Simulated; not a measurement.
# Cu2Ti4S8, r2SCAN: a self-consistent calculation at fixed positions

Program: an electronic-structure code (development build), plane waves with its own PAW datasets. The cell is strained, with displaced atoms. It was generated, and needn't be a real material. It carries a charge of -2 e.

## Input

Lengths are in Å, energies in eV and positions fractional. Keys for the starting density, mixing and convergence are left out.

```yaml
crystal:
  lattice:
    - [0.001849, 5.133349, 5.150821]
    - [5.171716, -0.045541, 5.198212]
    - [5.124684, 5.133707, 0.00149]
  atoms:
    - { symbol: Cu, position: [0.116299, 0.115385, 0.135248] }
    - { symbol: Cu, position: [0.875536, 0.884426, 0.865981] }
    - { symbol: Ti, position: [0.506874, 0.504048, 0.475814] }
    - { symbol: Ti, position: [0.006539, 0.488702, 0.516886] }
    - { symbol: Ti, position: [0.507337, 0.484293, 0.016487] }
    - { symbol: Ti, position: [0.488366, 0.00034, 0.520034] }
    - { symbol: S, position: [0.246595, 0.249426, 0.250811] }
    - { symbol: S, position: [0.271109, 0.751936, 0.76319] }
    - { symbol: S, position: [0.254597, 0.252441, 0.731242] }
    - { symbol: S, position: [0.746845, 0.262244, 0.734634] }
    - { symbol: S, position: [0.722594, 0.273448, 0.261962] }
    - { symbol: S, position: [0.750178, 0.741563, 0.740044] }
    - { symbol: S, position: [0.26526, 0.744642, 0.242116] }
    - { symbol: S, position: [0.75779, 0.743069, 0.247745] }
kpoints:
  mp_grid: { grid: [3, 3, 3], shift: [0.0, 0.5, 0.0] }
magnetization:
  spin_polarized: false
scf:
  occupations: { method: fermi_dirac }
  lower_state_search: "off"
hamiltonian:
  pseudopotentials: { kind: paw }
  xc: r2scan
total_charge: -2
basis:
  ecutwfc: 500
```

## Result

- Free energy: -30527.3568 eV per cell, -2180.5255 eV per atom (its zero depends on the PAW datasets)
- Energy extrapolated to zero smearing: -30527.1762 eV per cell
- Valence electrons: 136
- k-points at the start of the run: 14
- Spin: not polarised

Electrons near each atom are the smooth valence density's integral over a sphere (radii in Å: Cu 1.40, Ti 1.40, S 1.32). The spheres may overlap, only waves up to 11 Å⁻¹ are summed, and the values aren't ionic charges.

| Atom | Electrons |
|---|---|
| Cu 1 | 18.76 |
| Cu 2 | 18.75 |
| Ti 3 | 10.96 |
| Ti 4 | 10.88 |
| Ti 5 | 10.91 |
| Ti 6 | 10.88 |
| S 7 | 5.47 |
| S 8 | 5.48 |
| S 9 | 5.56 |
| S 10 | 5.50 |
| S 11 | 5.61 |
| S 12 | 5.52 |
| S 13 | 5.53 |
| S 14 | 5.45 |

Long-wave Fourier components of the smooth valence density, as the integral over the cell of the density times exp(-iG·r), in electrons:

| h k l | d, Å | Re | Im |
|---|---|---|---|
| 0 1 0 | 6.011 | 4.14 | -1.39 |
| 1 1 1 | 5.941 | -2.32 | -3.25 |
| 0 0 1 | 5.938 | 2.02 | -0.42 |
| 1 0 0 | 5.938 | 3.28 | 0.39 |
| 1 1 0 | 5.173 | 2.99 | -2.30 |
| 1 0 1 | 5.156 | -1.06 | 2.48 |
| 0 1 1 | 5.147 | 0.11 | 4.37 |
| 0 1 -1 | 3.668 | 31.2 | -1.57 |
| 1 2 1 | 3.666 | -31.1 | 0.72 |
| 1 -1 0 | 3.659 | 31.6 | -1.34 |
| 2 1 1 | 3.636 | -31.5 | -1.61 |
| 1 0 -1 | 3.632 | 30.9 | -0.93 |
| 1 1 2 | 3.627 | -31.2 | 5.44 |
| 1 2 0 | 3.135 | -32.2 | -0.64 |

This state isn't known to be the ground state.
